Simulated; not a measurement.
# Co2Ho2Se2O2, PBE +U: a self-consistent calculation at fixed positions

Program: an electronic-structure code (development build), plane waves with its own PAW datasets. The cell is a known structure type with other elements put in, at an estimated volume. It was generated, and needn't be a real material.

## Input

Lengths are in Å, energies in eV and positions fractional. Keys for the starting density, mixing and convergence are left out.

```yaml
crystal:
  lattice:
    - [3.98098942, 0.0, 0.0]
    - [0.0, 3.98098942, 0.0]
    - [0.0, 0.0, 8.61119268]
  atoms:
    - { symbol: Co, position: [0.25, 0.75, 0.5], spin: 3.0 }
    - { symbol: Co, position: [0.75, 0.25, 0.5], spin: 3.0 }
    - { symbol: Ho, position: [0.25, 0.25, 0.1398], spin: 4.0 }
    - { symbol: Ho, position: [0.75, 0.75, 0.8602], spin: 4.0 }
    - { symbol: Se, position: [0.25, 0.25, 0.6698] }
    - { symbol: Se, position: [0.75, 0.75, 0.3302] }
    - { symbol: O, position: [0.25, 0.75, 0.0] }
    - { symbol: O, position: [0.75, 0.25, 0.0] }
kpoints:
  mp_grid: { grid: [5, 5, 2], shift: [0.5, 0.5, 0.5] }
magnetization:
  spin_polarized: true
scf:
  occupations: { method: fermi_dirac }
  lower_state_search: full
hamiltonian:
  pseudopotentials: { kind: paw }
  xc: pbe
  hubbard:
    projectors: all-electron-ortho-atomic
    sites:
      - { species: Co, l: d, u_eff: 3.42 }
      - { species: Ho, l: f, u_eff: 3.78 }
basis:
  ecutwfc: 420
```

## Result

- Free energy: -44969.0618 eV per cell, -5621.1327 eV per atom (its zero depends on the PAW datasets)
- Energy extrapolated to zero smearing: -44969.0497 eV per cell
- Valence electrons: 120
- k-points at the start of the run: 25 (the crystal's symmetry wasn't imposed)
- Spin: collinear
- Total spin moment of the cell: about 4.0 μB

Electrons near each atom are the smooth valence density's integral over a sphere (radii in Å: Co 1.39, Ho 1.40, Se 1.40, O 0.95). The spheres may overlap, only waves up to 11 Å⁻¹ are summed, and the values aren't ionic charges. The spin moments are the program's own, from other spheres that don't overlap.

| Atom | Electrons | Spin moment, μB |
|---|---|---|
| Co 1 | 16.53 | -1.84 |
| Co 2 | 16.53 | -1.84 |
| Ho 3 | 18.75 | 3.91 |
| Ho 4 | 18.75 | 3.91 |
| Se 5 | 15.25 | -0.03 |
| Se 6 | 15.25 | -0.03 |
| O 7 | 5.68 | 0.00 |
| O 8 | 5.68 | 0.00 |

Long-wave Fourier components of the smooth valence density, as its integral over the cell times exp(-iG·r), in electrons:

| h k l | d, Å | Re | Im |
|---|---|---|---|
| 0 0 1 | 8.611 | -10.6 | 0.00 |
| 0 0 2 | 4.306 | 19.8 | 0.00 |
| 0 1 1 | 3.614 | -1.75 | -0.03 |
| 0 1 -1 | 3.614 | 1.75 | 0.03 |
| 1 0 1 | 3.614 | -1.75 | 0.00 |
| 1 0 -1 | 3.614 | 1.75 | 0.00 |
| 0 1 2 | 2.923 | -44.0 | 0.03 |
| 0 1 -2 | 2.923 | 44.0 | -0.03 |
| 1 0 2 | 2.923 | -44.0 | 0.00 |
| 1 0 -2 | 2.923 | 44.0 | 0.00 |
| 0 0 3 | 2.870 | -17.5 | 0.00 |
| 1 1 0 | 2.815 | -13.4 | -0.08 |
| 1 -1 0 | 2.815 | 13.4 | -0.08 |
| 1 1 1 | 2.676 | -21.3 | 0.06 |

This state isn't known to be the ground state. An open f shell has many self-consistent states, and a run often ends in a higher one.
